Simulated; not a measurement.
# Cs2N2O6, Hartree-Fock: a self-consistent calculation at fixed positions

Program: an electronic-structure code (development build), plane waves with its own PAW datasets. The cell is strained, with displaced atoms. It was generated, and needn't be a real material.

## Input

Lengths are in Å, energies in eV and positions fractional. Keys for the starting density, mixing and convergence are left out.

```yaml
crystal:
  lattice:
    - [5.862645, -0.102844, -0.056929]
    - [-0.090617, 5.095208, 0.064182]
    - [-0.048551, 0.062123, 4.906258]
  atoms:
    - { symbol: Cs, position: [0.010768, 0.493612, 0.575095] }
    - { symbol: Cs, position: [0.506909, 0.997574, 0.411029] }
    - { symbol: "N", position: [0.005284, 0.036245, 0.98771] }
    - { symbol: "N", position: [0.500408, 0.509034, 0.983531] }
    - { symbol: O, position: [0.192053, 0.984648, 0.861463] }
    - { symbol: O, position: [0.819033, 0.000298, 0.891156] }
    - { symbol: O, position: [0.68303, 0.511478, 0.110899] }
    - { symbol: O, position: [0.317669, 0.484063, 0.108968] }
    - { symbol: O, position: [0.993134, 0.989508, 0.239883] }
    - { symbol: O, position: [0.486836, 0.497369, 0.752956] }
kpoints:
  mp_grid: { grid: [2, 2, 3], shift: [0, 0, 0] }
magnetization:
  spin_polarized: false
scf:
  occupations: { method: fermi_dirac }
hamiltonian:
  pseudopotentials: { kind: paw }
  xc: hf
basis:
  ecutwfc: 420
```

## Result

The hybrid ran on the mesh above. Its free energy and density were then corrected to a 3×4×4 mesh, by adding the change that a PBE run showed between the two meshes.

- Free energy: -15312.8792 eV per cell, -1531.2879 eV per atom (its zero depends on the PAW datasets)
- Valence electrons: 64
- k-points at the start of the run: 8
- Spin: not polarised

Electrons near each atom are the smooth valence density's integral over a sphere (radii in Å: Cs 1.40, N 1.02, O 0.95). The spheres may overlap, only waves up to 11 Å⁻¹ are summed, and the values aren't ionic charges.

| Atom | Electrons |
|---|---|
| Cs 1 | 6.72 |
| Cs 2 | 6.72 |
| N 3 | 6.71 |
| N 4 | 7.29 |
| O 5 | 5.96 |
| O 6 | 6.21 |
| O 7 | 6.15 |
| O 8 | 6.13 |
| O 9 | 6.09 |
| O 10 | 6.38 |

Long-wave Fourier components of the smooth valence density, as the integral over the cell of the density times exp(-iG·r), in electrons:

| h k l | d, Å | Re | Im |
|---|---|---|---|
| 1 0 0 | 5.859 | -0.21 | -0.70 |
| 0 1 0 | 5.092 | -0.10 | -0.18 |
| 0 0 1 | 4.904 | 14.2 | 0.82 |
| 1 -1 0 | 3.912 | 16.4 | 1.40 |
| 1 0 -1 | 3.796 | -1.98 | 0.87 |
| 1 1 0 | 3.778 | 15.6 | 0.34 |
| 1 0 1 | 3.726 | 1.30 | -0.05 |
| 0 1 1 | 3.577 | -0.17 | -1.04 |
| 0 1 -1 | 3.489 | -0.47 | 0.49 |
| 1 -1 -1 | 3.106 | 17.0 | 0.54 |
| 1 -1 1 | 3.012 | 16.8 | 0.58 |
| 1 1 1 | 3.002 | 16.6 | 1.20 |
| 1 1 -1 | 2.984 | 15.3 | -1.81 |
| 2 0 0 | 2.929 | 7.48 | 0.72 |

This state isn't known to be the ground state.
